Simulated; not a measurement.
# RuO5H10Cl, r2SCAN: a self-consistent calculation at fixed positions

Program: an electronic-structure code (development build), plane waves with its own PAW datasets. The system is an isolated atom, molecule or cluster in a periodic box.

## Input

Lengths are in Å, energies in eV and positions fractional. Keys for the starting density, mixing and convergence are left out.

```yaml
crystal:
  lattice:
    - [15.898335, 0.0, 0.0]
    - [0.0, 15.56696, 0.0]
    - [0.0, 0.0, 15.479693]
  atoms:
    - { symbol: Ru, position: [0.501274602, 0.504319887, 0.52292989], spin: 2 }
    - { symbol: O, position: [0.551599527, 0.373843009, 0.508309558] }
    - { symbol: H, position: [0.552779696, 0.33931504, 0.461082227] }
    - { symbol: H, position: [0.58138693, 0.341829464, 0.55732847] }
    - { symbol: O, position: [0.375445592, 0.445648947, 0.556907494] }
    - { symbol: H, position: [0.332242566, 0.431485398, 0.512752876] }
    - { symbol: H, position: [0.35667691, 0.438442827, 0.619510182] }
    - { symbol: O, position: [0.447770466, 0.6398756, 0.523283508] }
    - { symbol: H, position: [0.418246631, 0.657557664, 0.48136273] }
    - { symbol: H, position: [0.443945726, 0.66068496, 0.570996459] }
    - { symbol: O, position: [0.623992407, 0.545702083, 0.479814593] }
    - { symbol: H, position: [0.642620647, 0.569204377, 0.426230206] }
    - { symbol: H, position: [0.667757434, 0.575889507, 0.524400986] }
    - { symbol: O, position: [0.465370591, 0.494801643, 0.381052173] }
    - { symbol: H, position: [0.407381397, 0.476952299, 0.360937138] }
    - { symbol: H, position: [0.498907986, 0.514433565, 0.341227927] }
    - { symbol: Cl, position: [0.537939119, 0.509030083, 0.658772073] }
kpoints:
  mp_grid: { grid: [1, 1, 1], shift: [0.0, 0.0, 0.0] }
magnetization:
  spin_polarized: true
scf:
  occupations: { method: fermi_dirac, width: 0.0234 }
hamiltonian:
  pseudopotentials: { kind: paw }
  xc: r2scan
basis:
  ecutwfc: 500
```

## Result

- Free energy: -9971.0219 eV per cell, -586.5307 eV per atom (its zero depends on the PAW datasets)
- Energy extrapolated to zero smearing: -9971.0219 eV per cell
- Valence electrons: 63
- k-points at the start of the run: 1
- Spin: collinear
- Total spin moment of the cell: about 1.0 μB

Electrons near each atom are the smooth valence density's integral over a sphere (radii in Å: Ru 1.40, O 0.95, H 0.66, Cl 1.28). The spheres may overlap, only waves up to 11 Å⁻¹ are summed, and the values aren't ionic charges. The spin moments are the program's own, from other spheres that don't overlap.

| Atom | Electrons | Spin moment, μB |
|---|---|---|
| Ru 1 | 15.08 | 0.19 |
| O 2 | 6.02 | 0.00 |
| H 3 | 1.21 | 0.00 |
| H 4 | 0.90 | 0.00 |
| O 5 | 5.93 | 0.01 |
| H 6 | 0.97 | 0.01 |
| H 7 | 0.91 | 0.01 |
| O 8 | 6.28 | 0.00 |
| H 9 | 1.42 | 0.00 |
| H 10 | 1.56 | 0.00 |
| O 11 | 5.92 | 0.01 |
| H 12 | 1.09 | 0.00 |
| H 13 | 0.79 | 0.01 |
| O 14 | 6.07 | 0.01 |
| H 15 | 0.92 | 0.01 |
| H 16 | 1.34 | 0.00 |
| Cl 17 | 6.35 | -0.01 |

Long-wave Fourier components of the smooth valence density, as its integral over the cell times exp(-iG·r), in electrons:

| h k l | d, Å | Re | Im |
|---|---|---|---|
| 1 0 0 | 15.898 | -55.3 | -0.10 |
| 0 1 0 | 15.567 | -55.4 | 0.67 |
| 0 0 1 | 15.480 | -55.0 | 5.97 |
| 1 1 0 | 11.123 | 48.5 | -0.81 |
| 1 -1 0 | 11.123 | 48.7 | 0.64 |
| 1 0 1 | 11.091 | 48.3 | -5.22 |
| 1 0 -1 | 11.091 | 47.9 | 5.24 |
| 0 1 1 | 10.976 | 48.0 | -5.77 |
| 0 1 -1 | 10.976 | 47.8 | 4.50 |
| 1 1 1 | 9.033 | -41.7 | 5.24 |
| 1 1 -1 | 9.033 | -42.2 | -3.65 |
| 1 -1 1 | 9.033 | -41.9 | 4.04 |
| 1 -1 -1 | 9.033 | -41.5 | -5.01 |
| 2 0 0 | 7.949 | 37.3 | 0.06 |

This state isn't known to be the ground state.
